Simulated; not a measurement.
# YbAl2Sc2, a composed functional: a self-consistent calculation at fixed positions

Program: an electronic-structure code (development build), plane waves with its own PAW datasets. The cell is a known structure type with other elements put in, at an estimated volume. It was generated, and needn't be a real material.

## Input

Lengths are in Å, energies in eV and positions fractional. Keys for the starting density, mixing and convergence are left out.

```yaml
crystal:
  lattice:
    - [2.150303, 3.724433, 0.0]
    - [-2.150303, 3.724433, 0.0]
    - [0.0, 0.0, 6.820059]
  atoms:
    - { symbol: Yb, position: [0.0, 0.0, 0.0] }
    - { symbol: Al, position: [0.3333, 0.3334, 0.6432] }
    - { symbol: Al, position: [0.6667, 0.6666, 0.3568] }
    - { symbol: Sc, position: [0.3333, 0.3334, 0.2617] }
    - { symbol: Sc, position: [0.6667, 0.6666, 0.7383] }
kpoints:
  mp_grid: { grid: [5, 5, 3], shift: [0.0, 0.0, 0.0] }
magnetization:
  spin_polarized: false
scf:
  occupations: { method: fermi_dirac, width: 0.0485 }
  lower_state_search: "off"
hamiltonian:
  pseudopotentials: { kind: paw }
  xc: { exchange: b88, correlation: lyp }
basis:
  ecutwfc: 420
```

## Result

- Free energy: -19180.6197 eV per cell, -3836.1239 eV per atom (its zero depends on the PAW datasets)
- Energy extrapolated to zero smearing: -19180.6047 eV per cell
- Valence electrons: 52
- k-points at the start of the run: 24
- Spin: not polarised

Electrons near each atom are the smooth valence density's integral over a sphere (radii in Å: Yb 1.40, Al 1.40, Sc 1.40). The spheres may overlap, only waves up to 11 Å⁻¹ are summed, and the values aren't ionic charges.

| Atom | Electrons |
|---|---|
| Yb 1 | 22.16 |
| Al 2 | 2.30 |
| Al 3 | 2.30 |
| Sc 4 | 9.87 |
| Sc 5 | 9.87 |

Long-wave Fourier components of the smooth valence density, as its integral over the cell times exp(-iG·r), in electrons:

| h k l | d, Å | Re | Im |
|---|---|---|---|
| 0 0 1 | 6.820 | 17.6 | 0.00 |
| 0 1 0 | 3.724 | 9.84 | 0.00 |
| 1 0 0 | 3.724 | 9.85 | 0.00 |
| 1 1 0 | 3.724 | 9.85 | 0.00 |
| 0 0 2 | 3.410 | 3.29 | 0.00 |
| 0 1 1 | 3.269 | 7.50 | 0.00 |
| 0 1 -1 | 3.269 | 28.8 | 0.00 |
| 1 0 1 | 3.269 | 7.49 | 0.00 |
| 1 0 -1 | 3.269 | 28.8 | 0.00 |
| 1 1 1 | 3.269 | 28.8 | 0.00 |
| 1 1 -1 | 3.269 | 7.49 | 0.00 |
| 0 1 2 | 2.515 | 21.2 | 0.00 |
| 0 1 -2 | 2.515 | 18.8 | 0.00 |
| 1 0 2 | 2.515 | 21.2 | 0.00 |

This state isn't known to be the ground state.
